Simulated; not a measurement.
# Se4In2Zn, HSE06: a self-consistent calculation at fixed positions

Program: an electronic-structure code (development build), plane waves with its own PAW datasets. The cell is strained, with displaced atoms. It was generated, and needn't be a real material.

## Input

Lengths are in Å, energies in eV and positions fractional. Keys for the starting density, mixing and convergence are left out.

```yaml
crystal:
  lattice:
    - [4.4e-05, 5.63815, 0.003159]
    - [5.646788, 4.4e-05, 0.001642]
    - [2.821775, 2.815938, -5.643542]
  atoms:
    - { symbol: Se, position: [0.34803, 0.396747, 0.728168] }
    - { symbol: Se, position: [0.614787, 0.088085, 0.258529] }
    - { symbol: Se, position: [0.900714, 0.8637, 0.745592] }
    - { symbol: Se, position: [0.130565, 0.657155, 0.248901] }
    - { symbol: In, position: [0.745601, 0.236061, 0.502221] }
    - { symbol: Zn, position: [0.01029, 0.997166, 0.009067] }
    - { symbol: In, position: [0.491381, 0.490914, 0.007932] }
kpoints:
  mp_grid: { grid: [2, 2, 2], shift: [0, 0, 0] }
magnetization:
  spin_polarized: false
scf:
  occupations: { method: fermi_dirac }
hamiltonian:
  pseudopotentials: { kind: paw }
  xc: hse06
basis:
  ecutwfc: 420
```

## Result

The hybrid ran on the mesh above. Its free energy and density were then corrected to a 4×4×3 mesh, by adding the change that a PBE run showed between the two meshes.

- Free energy: -36409.1491 eV per cell, -5201.3070 eV per atom (its zero depends on the PAW datasets)
- Valence electrons: 102
- k-points at the start of the run: 8
- Spin: not polarised

Electrons near each atom are the smooth valence density's integral over a sphere (radii in Å: Se 1.40, In 1.40, Zn 1.40). The spheres may overlap, only waves up to 11 Å⁻¹ are summed, and the values aren't ionic charges.

| Atom | Electrons |
|---|---|
| Se 1 | 15.10 |
| Se 2 | 15.17 |
| Se 3 | 15.13 |
| Se 4 | 15.19 |
| In 5 | 11.55 |
| Zn 6 | 11.48 |
| In 7 | 11.53 |

Long-wave Fourier components of the smooth valence density, as the integral over the cell of the density times exp(-iG·r), in electrons:

| h k l | d, Å | Re | Im |
|---|---|---|---|
| 0 0 1 | 5.646 | 7.56 | -1.07 |
| 0 1 0 | 5.052 | 3.10 | -4.26 |
| 0 1 1 | 5.049 | 1.93 | 5.10 |
| 1 0 0 | 5.047 | 1.99 | 4.86 |
| 1 0 1 | 5.042 | 3.57 | -6.55 |
| 1 1 1 | 3.990 | 8.94 | -2.57 |
| 1 -1 0 | 3.990 | 8.85 | 0.64 |
| 1 1 0 | 3.260 | 24.8 | 46.5 |
| 1 -1 -1 | 3.259 | 24.4 | -45.4 |
| 1 -1 1 | 3.258 | 22.7 | 42.0 |
| 1 1 2 | 3.256 | 27.5 | -45.6 |
| 0 1 -1 | 3.133 | -1.20 | 13.3 |
| 1 0 -1 | 3.132 | 0.65 | -11.4 |
| 0 1 2 | 3.131 | -1.35 | -10.4 |

This state isn't known to be the ground state.
